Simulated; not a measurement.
# OH2, LC-ωPBE: a self-consistent calculation at fixed positions

Program: an electronic-structure code (development build), plane waves with its own PAW datasets. The system is an isolated atom, molecule or cluster in a periodic box.

## Input

Lengths are in Å, energies in eV and positions fractional. Keys for the starting density, mixing and convergence are left out.

```yaml
crystal:
  lattice:
    - [11.085316, 0.0, 0.0]
    - [0.0, 11.363205, 0.0]
    - [0.0, 0.0, 10.466424]
  atoms:
    - { symbol: O, position: [0.541900083, 0.524063151, 0.510861204] }
    - { symbol: H, position: [0.53923269, 0.446897001, 0.485187896] }
    - { symbol: H, position: [0.458099917, 0.553102999, 0.514812104] }
kpoints:
  mp_grid: { grid: [1, 1, 1], shift: [0, 0, 0] }
magnetization:
  spin_polarized: false
scf:
  occupations: { method: fixed }
hamiltonian:
  pseudopotentials: { kind: paw }
  xc: lc_wpbe
basis:
  ecutwfc: 420
```

## Result

- Free energy: -600.3089 eV per cell, -200.1030 eV per atom (its zero depends on the PAW datasets)
- Valence electrons: 8
- k-points at the start of the run: 1
- Spin: not polarised

Electrons near each atom are the smooth valence density's integral over a sphere (radii in Å: O 0.95, H 0.66). The spheres may overlap, only waves up to 11 Å⁻¹ are summed, and the values aren't ionic charges.

| Atom | Electrons |
|---|---|
| O 1 | 6.01 |
| H 2 | 1.19 |
| H 3 | 1.00 |

Long-wave Fourier components of the smooth valence density, as its integral over the cell times exp(-iG·r), in electrons:

| h k l | d, Å | Re | Im |
|---|---|---|---|
| 0 1 0 | 11.363 | -7.65 | 0.98 |
| 1 0 0 | 11.085 | -7.51 | 1.68 |
| 0 0 1 | 10.466 | -7.70 | 0.44 |
| 1 1 0 | 7.935 | 7.02 | -2.53 |
| 1 -1 0 | 7.935 | 7.35 | -0.70 |
| 0 1 1 | 7.698 | 7.29 | -1.37 |
| 0 1 -1 | 7.698 | 7.45 | -0.52 |
| 1 0 1 | 7.610 | 7.15 | -2.03 |
| 1 0 -1 | 7.610 | 7.33 | -1.20 |
| 1 1 1 | 6.323 | -6.60 | 2.82 |
| 1 1 -1 | 6.323 | -6.93 | 2.05 |
| 1 -1 1 | 6.323 | -7.08 | 1.08 |
| 1 -1 -1 | 6.323 | -7.09 | 0.26 |
| 0 2 0 | 5.682 | 6.70 | -1.79 |

This state isn't known to be the ground state.
